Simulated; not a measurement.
# O, a composed functional: a self-consistent calculation at fixed positions

Program: an electronic-structure code (development build), plane waves with its own PAW datasets. The system is an isolated atom, molecule or cluster in a periodic box.

## Input

Lengths are in Å, energies in eV and positions fractional. Keys for the starting density, mixing and convergence are left out.

```yaml
crystal:
  lattice:
    - [8.366346, 0.0, 0.0]
    - [0.0, 10.128658, 0.0]
    - [0.0, 0.0, 10.557161]
  atoms:
    - { symbol: O, position: [0.984253, 0.390043, 0.196134] }
kpoints:
  mp_grid: { grid: [1, 1, 1], shift: [0.0, 0.0, 0.0] }
magnetization:
  spin_polarized: false
scf:
  occupations: { method: fermi_dirac }
  lower_state_search: "off"
hamiltonian:
  pseudopotentials: { kind: paw }
  xc:
    exchange: { pbe: { weight: 1.0, kappa: 1.038, mu: 0.2484 } }
    correlation: pbesol
basis:
  ecutwfc: 420
```

## Result

- Free energy: -564.9658 eV per cell, -564.9658 eV per atom (its zero depends on the PAW datasets)
- Energy extrapolated to zero smearing: -564.7748 eV per cell
- Valence electrons: 6
- k-points at the start of the run: 1
- Spin: not polarised

Electrons near each atom are the smooth valence density's integral over a sphere (radii in Å: O 0.95). The spheres may overlap, only waves up to 11 Å⁻¹ are summed, and the values aren't ionic charges.

| Atom | Electrons |
|---|---|
| O 1 | 5.00 |

Long-wave Fourier components of the smooth valence density, as its integral over the cell times exp(-iG·r), in electrons:

| h k l | d, Å | Re | Im |
|---|---|---|---|
| 0 0 1 | 10.557 | 1.93 | -5.48 |
| 0 1 0 | 10.129 | -4.47 | -3.69 |
| 1 0 0 | 8.366 | 5.67 | 0.56 |
| 0 1 1 | 7.309 | -4.81 | 2.89 |
| 0 1 -1 | 7.309 | 1.94 | -5.27 |
| 1 0 1 | 6.557 | 2.34 | -5.01 |
| 1 0 -1 | 6.557 | 1.31 | 5.37 |
| 1 1 0 | 6.450 | -3.88 | -3.92 |
| 1 -1 0 | 6.450 | -4.58 | 3.08 |
| 1 1 1 | 5.504 | -4.83 | 2.29 |
| 1 1 -1 | 5.504 | 2.33 | -4.81 |
| 1 -1 1 | 5.504 | 1.34 | 5.18 |
| 1 -1 -1 | 5.504 | -4.29 | -3.20 |
| 0 0 2 | 5.279 | -4.13 | -3.32 |

This state isn't known to be the ground state.
